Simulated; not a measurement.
# Y2I2O2, r2SCANh: a self-consistent calculation at fixed positions

Program: an electronic-structure code (development build), plane waves with its own PAW datasets. The cell is a known structure type with other elements put in, then strained and with its atoms displaced. It was generated, and needn't be a real material.

## Input

Lengths are in Å, energies in eV and positions fractional. Keys for the starting density, mixing and convergence are left out.

```yaml
crystal:
  lattice:
    - [4.594017, -0.006888, 0.00168]
    - [-2.302973, 3.975343, -0.003727]
    - [-2.296211, 1.321883, 7.606582]
  atoms:
    - { symbol: "Y", position: [0.240757, 0.762264, 0.73421] }
    - { symbol: "Y", position: [0.75347, 0.255108, 0.294849] }
    - { symbol: I, position: [0.343526, 0.596764, 0.114202] }
    - { symbol: I, position: [0.594842, 0.340969, 0.871634] }
    - { symbol: O, position: [0.128246, 0.89355, 0.358827] }
    - { symbol: O, position: [0.894889, 0.131287, 0.649844] }
kpoints:
  mp_grid: { grid: [3, 3, 1], shift: [0, 0, 0] }
magnetization:
  spin_polarized: false
scf:
  occupations: { method: fermi_dirac }
hamiltonian:
  pseudopotentials: { kind: paw }
  xc: r2scanh
basis:
  ecutwfc: 500
```

## Result

The hybrid ran on the mesh above. Its free energy and density were then corrected to a 5×5×3 mesh, by adding the change that an r2SCAN run showed between the two meshes.

- Free energy: -23916.3537 eV per cell, -3986.0589 eV per atom (its zero depends on the PAW datasets)
- Valence electrons: 68
- k-points at the start of the run: 5
- Spin: not polarised

Electrons near each atom are the smooth valence density's integral over a sphere (radii in Å: Y 1.40, I 1.40, O 0.95). The spheres may overlap, only waves up to 11 Å⁻¹ are summed, and the values aren't ionic charges.

| Atom | Electrons |
|---|---|
| Y 1 | 8.77 |
| Y 2 | 8.62 |
| I 3 | 15.39 |
| I 4 | 15.43 |
| O 5 | 5.53 |
| O 6 | 5.53 |

Long-wave Fourier components of the smooth valence density, as the integral over the cell of the density times exp(-iG·r), in electrons:

| h k l | d, Å | Re | Im |
|---|---|---|---|
| 0 0 1 | 7.608 | 11.6 | 1.54 |
| 1 -1 -1 | 3.922 | -7.91 | 1.37 |
| 0 1 0 | 3.914 | -8.68 | -3.92 |
| 1 0 0 | 3.913 | -8.60 | -3.95 |
| 0 0 2 | 3.804 | -13.5 | 2.43 |
| 1 -1 0 | 3.761 | -12.4 | -0.94 |
| 1 0 -1 | 3.751 | -12.3 | -1.47 |
| 0 1 1 | 3.749 | -11.7 | 1.70 |
| 1 -1 -2 | 3.264 | -20.9 | 4.20 |
| 0 1 -1 | 3.262 | -20.1 | -2.39 |
| 1 0 1 | 3.260 | -19.7 | -5.02 |
| 1 -1 1 | 3.003 | 8.47 | 0.65 |
| 1 0 -2 | 2.997 | 9.31 | 2.29 |
| 0 1 2 | 2.994 | 9.17 | 4.07 |

This state isn't known to be the ground state.
